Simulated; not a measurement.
# O6Ti2Hg2, a composed functional: a self-consistent calculation at fixed positions

Program: an electronic-structure code (development build), plane waves with its own PAW datasets. The cell is disordered. It was generated, and needn't be a real material.

## Input

Lengths are in Å, energies in eV and positions fractional. Keys for the starting density, mixing and convergence are left out.

```yaml
crystal:
  lattice:
    - [4.407867, 0.260943, 0.790848]
    - [0.581559, 4.814465, 0.31295]
    - [-0.164865, 0.153234, 5.581622]
  atoms:
    - { symbol: O, position: [0.381021, 0.774121, 0.425522] }
    - { symbol: O, position: [0.729682, 0.387639, 0.149018] }
    - { symbol: O, position: [0.323677, 0.599255, 0.878027] }
    - { symbol: O, position: [0.085697, 0.863747, 0.66637] }
    - { symbol: O, position: [0.571866, 0.949702, 0.719472] }
    - { symbol: O, position: [0.735923, 0.671863, 0.907836] }
    - { symbol: Ti, position: [0.886749, 0.882892, 0.281558] }
    - { symbol: Ti, position: [0.720546, 0.387554, 0.585265] }
    - { symbol: Hg, position: [0.306532, 0.230316, 0.323792] }
    - { symbol: Hg, position: [0.155653, 0.201235, 0.895202] }
kpoints:
  mp_grid: { grid: [4, 4, 3], shift: [0.5, 0.0, 0.5] }
magnetization:
  spin_polarized: false
scf:
  occupations: { method: fermi_dirac }
  lower_state_search: "off"
hamiltonian:
  pseudopotentials: { kind: paw }
  xc: { exchange: { pbe: 0.24, b88: 0.76 }, correlation: lda }
total_charge: 2
basis:
  ecutwfc: 420
```

## Result

- Free energy: -36396.6239 eV per cell, -3639.6624 eV per atom (its zero depends on the PAW datasets)
- Energy extrapolated to zero smearing: -36396.4978 eV per cell
- Valence electrons: 98
- k-points at the start of the run: 24
- Spin: not polarised

Electrons near each atom are the smooth valence density's integral over a sphere (radii in Å: O 0.95, Ti 1.40, Hg 1.40). The spheres may overlap, only waves up to 11 Å⁻¹ are summed, and the values aren't ionic charges.

| Atom | Electrons |
|---|---|
| O 1 | 5.45 |
| O 2 | 5.45 |
| O 3 | 5.34 |
| O 4 | 5.33 |
| O 5 | 5.43 |
| O 6 | 5.30 |
| Ti 7 | 10.32 |
| Ti 8 | 10.43 |
| Hg 9 | 18.71 |
| Hg 10 | 18.67 |

Long-wave Fourier components of the smooth valence density, as its integral over the cell times exp(-iG·r), in electrons:

| h k l | d, Å | Re | Im |
|---|---|---|---|
| 0 0 1 | 5.513 | -1.55 | 0.46 |
| 0 1 0 | 4.765 | 5.14 | -16.3 |
| 1 0 0 | 4.367 | 1.00 | -11.3 |
| 0 1 1 | 3.721 | -8.86 | -5.75 |
| 1 0 1 | 3.673 | 7.47 | -1.78 |
| 1 1 0 | 3.545 | -8.82 | -10.3 |
| 0 1 -1 | 3.499 | 2.24 | -1.52 |
| 1 1 1 | 3.219 | 4.76 | -2.12 |
| 1 0 -1 | 3.218 | 8.29 | -5.43 |
| 1 -1 0 | 2.969 | 21.5 | -7.89 |
| 1 1 -1 | 2.791 | -18.0 | -9.96 |
| 0 0 2 | 2.757 | -9.80 | 19.3 |
| 1 -1 1 | 2.675 | 3.22 | 0.50 |
| 1 -1 -1 | 2.558 | 15.6 | 15.6 |

This state isn't known to be the ground state.
